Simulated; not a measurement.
# Zr6Ag4, RPBE: a self-consistent calculation at fixed positions

Program: an electronic-structure code (development build), plane waves with its own PAW datasets. The cell is a known structure type with other elements put in, at an estimated volume, with no exact symmetry. It was generated, and needn't be a real material.

## Input

Lengths are in Å, energies in eV and positions fractional. Keys for the starting density, mixing and convergence are left out.

```yaml
crystal:
  lattice:
    - [7.15331049, -0.05046261, 0.00189989]
    - [-0.05046261, 7.15368947, 0.06345229]
    - [0.00101394, 0.03385968, 3.74309585]
  atoms:
    - { symbol: Zr, position: [0.115664, 0.697554, 0.482174] }
    - { symbol: Zr, position: [0.271407, 0.138728, 0.51343] }
    - { symbol: Zr, position: [0.806971, 0.348501, 0.474345] }
    - { symbol: Zr, position: [0.647529, 0.819773, 0.530669] }
    - { symbol: Ag, position: [0.391219, 0.887347, 0.987085] }
    - { symbol: Ag, position: [0.143495, 0.366932, 0.015192] }
    - { symbol: Ag, position: [0.659669, 0.147917, 0.98038] }
    - { symbol: Ag, position: [0.848362, 0.606832, 0.998099] }
    - { symbol: Zr, position: [0.977602, 0.994731, 0.954252] }
    - { symbol: Zr, position: [0.468177, 0.478307, 0.995163] }
kpoints:
  mp_grid: { grid: [3, 3, 5], shift: [0.0, 0.5, 0.5] }
magnetization:
  spin_polarized: false
scf:
  occupations: { method: cold, width: 0.0846 }
  lower_state_search: "off"
hamiltonian:
  pseudopotentials: { kind: paw }
  xc: rpbe
basis:
  ecutwfc: 420
```

## Result

- Free energy: -55532.9934 eV per cell, -5553.2993 eV per atom (its zero depends on the PAW datasets)
- Energy extrapolated to zero smearing: -55532.9934 eV per cell
- Valence electrons: 148
- k-points at the start of the run: 23
- Spin: not polarised

Electrons near each atom are the smooth valence density's integral over a sphere (radii in Å: Zr 1.40, Ag 1.40). The spheres may overlap, only waves up to 11 Å⁻¹ are summed, and the values aren't ionic charges.

| Atom | Electrons |
|---|---|
| Zr 1 | 10.07 |
| Zr 2 | 10.19 |
| Zr 3 | 10.24 |
| Zr 4 | 10.11 |
| Ag 5 | 18.49 |
| Ag 6 | 18.55 |
| Ag 7 | 18.57 |
| Ag 8 | 18.61 |
| Zr 9 | 10.27 |
| Zr 10 | 10.12 |

Long-wave Fourier components of the smooth valence density, as its integral over the cell times exp(-iG·r), in electrons:

| h k l | d, Å | Re | Im |
|---|---|---|---|
| 1 0 0 | 7.153 | 1.95 | 4.50 |
| 0 1 0 | 7.152 | 0.16 | -2.97 |
| 1 -1 0 | 5.094 | -17.0 | -2.66 |
| 1 1 0 | 5.022 | -19.3 | -5.59 |
| 0 0 1 | 3.743 | 42.6 | 4.10 |
| 2 0 0 | 3.576 | -11.0 | -2.01 |
| 0 2 0 | 3.576 | 0.18 | 3.97 |
| 0 1 1 | 3.341 | -3.97 | -0.01 |
| 1 0 1 | 3.317 | -6.13 | -0.09 |
| 1 0 -1 | 3.315 | -2.06 | 4.97 |
| 0 1 -1 | 3.292 | -1.21 | -11.9 |
| 2 -1 0 | 3.217 | 21.2 | -14.1 |
| 1 -2 0 | 3.217 | -21.9 | 4.71 |
| 2 1 0 | 3.181 | -16.4 | 11.9 |

This state isn't known to be the ground state.
